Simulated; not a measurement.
# Pt6Yb2, PBE: a self-consistent calculation at fixed positions

Program: an electronic-structure code (development build), plane waves with its own PAW datasets. The cell matches entry 1538195 of the Crystallography Open Database, at 1.021 times its volume per atom.

## Input

Lengths are in Å, energies in eV and positions fractional. Keys for the starting density, mixing and convergence are left out.

```yaml
crystal:
  lattice:
    - [4.06840856, 0.0, 0.0]
    - [0.0, 4.06840856, 0.0]
    - [0.0, 0.0, 8.13681712]
  atoms:
    - { symbol: Pt, position: [0.0, 0.5, 0.25] }
    - { symbol: Pt, position: [0.0, 0.5, 0.75] }
    - { symbol: Pt, position: [0.5, 0.0, 0.25] }
    - { symbol: Pt, position: [0.5, 0.0, 0.75] }
    - { symbol: Pt, position: [0.5, 0.5, 0.0] }
    - { symbol: Pt, position: [0.5, 0.5, 0.5] }
    - { symbol: Yb, position: [0.0, 0.0, 0.0] }
    - { symbol: Yb, position: [0.0, 0.0, 0.5] }
kpoints:
  mp_grid: { grid: [5, 5, 3], shift: [0.5, 0.5, 0.5] }
magnetization:
  spin_polarized: true
scf:
  occupations: { method: gaussian, width: 0.0344 }
hamiltonian:
  pseudopotentials: { kind: paw }
  xc: pbe
basis:
  ecutwfc: 420
```

## Result

- Free energy: -102733.8986 eV per cell, -12841.7373 eV per atom (its zero depends on the PAW datasets)
- Energy extrapolated to zero smearing: -102733.8923 eV per cell
- Valence electrons: 156
- k-points at the start of the run: 12
- Spin: collinear
- Total spin moment of the cell: about 1.2 μB

Electrons near each atom are the smooth valence density's integral over a sphere (radii in Å: Pt 1.40, Yb 1.40). The spheres may overlap, only waves up to 11 Å⁻¹ are summed, and the values aren't ionic charges. The spin moments are the program's own, from other spheres that don't overlap.

| Atom | Electrons | Spin moment, μB |
|---|---|---|
| Pt 1 | 17.01 | 0.03 |
| Pt 2 | 17.01 | 0.03 |
| Pt 3 | 17.01 | 0.03 |
| Pt 4 | 17.01 | 0.03 |
| Pt 5 | 17.01 | 0.03 |
| Pt 6 | 17.01 | 0.03 |
| Yb 7 | 22.33 | 0.49 |
| Yb 8 | 22.33 | 0.49 |

Long-wave Fourier components of the smooth valence density, as its integral over the cell times exp(-iG·r), in electrons:

| h k l | d, Å | Re | Im |
|---|---|---|---|
| 0 0 2 | 4.068 | 11.1 | 0.00 |
| 0 1 0 | 4.068 | 11.1 | 0.00 |
| 1 0 0 | 4.068 | 11.1 | 0.00 |
| 0 1 2 | 2.877 | 11.1 | 0.00 |
| 0 1 -2 | 2.877 | 11.1 | 0.00 |
| 1 0 2 | 2.877 | 11.1 | 0.00 |
| 1 0 -2 | 2.877 | 11.1 | 0.00 |
| 1 1 0 | 2.877 | 11.1 | 0.00 |
| 1 -1 0 | 2.877 | 11.1 | 0.00 |
| 1 1 2 | 2.349 | 76.6 | 0.00 |
| 1 1 -2 | 2.349 | 76.6 | 0.00 |
| 1 -1 2 | 2.349 | 76.6 | 0.00 |
| 1 -1 -2 | 2.349 | 76.6 | 0.00 |
| 0 0 4 | 2.034 | 63.4 | 0.00 |

This state isn't known to be the ground state.
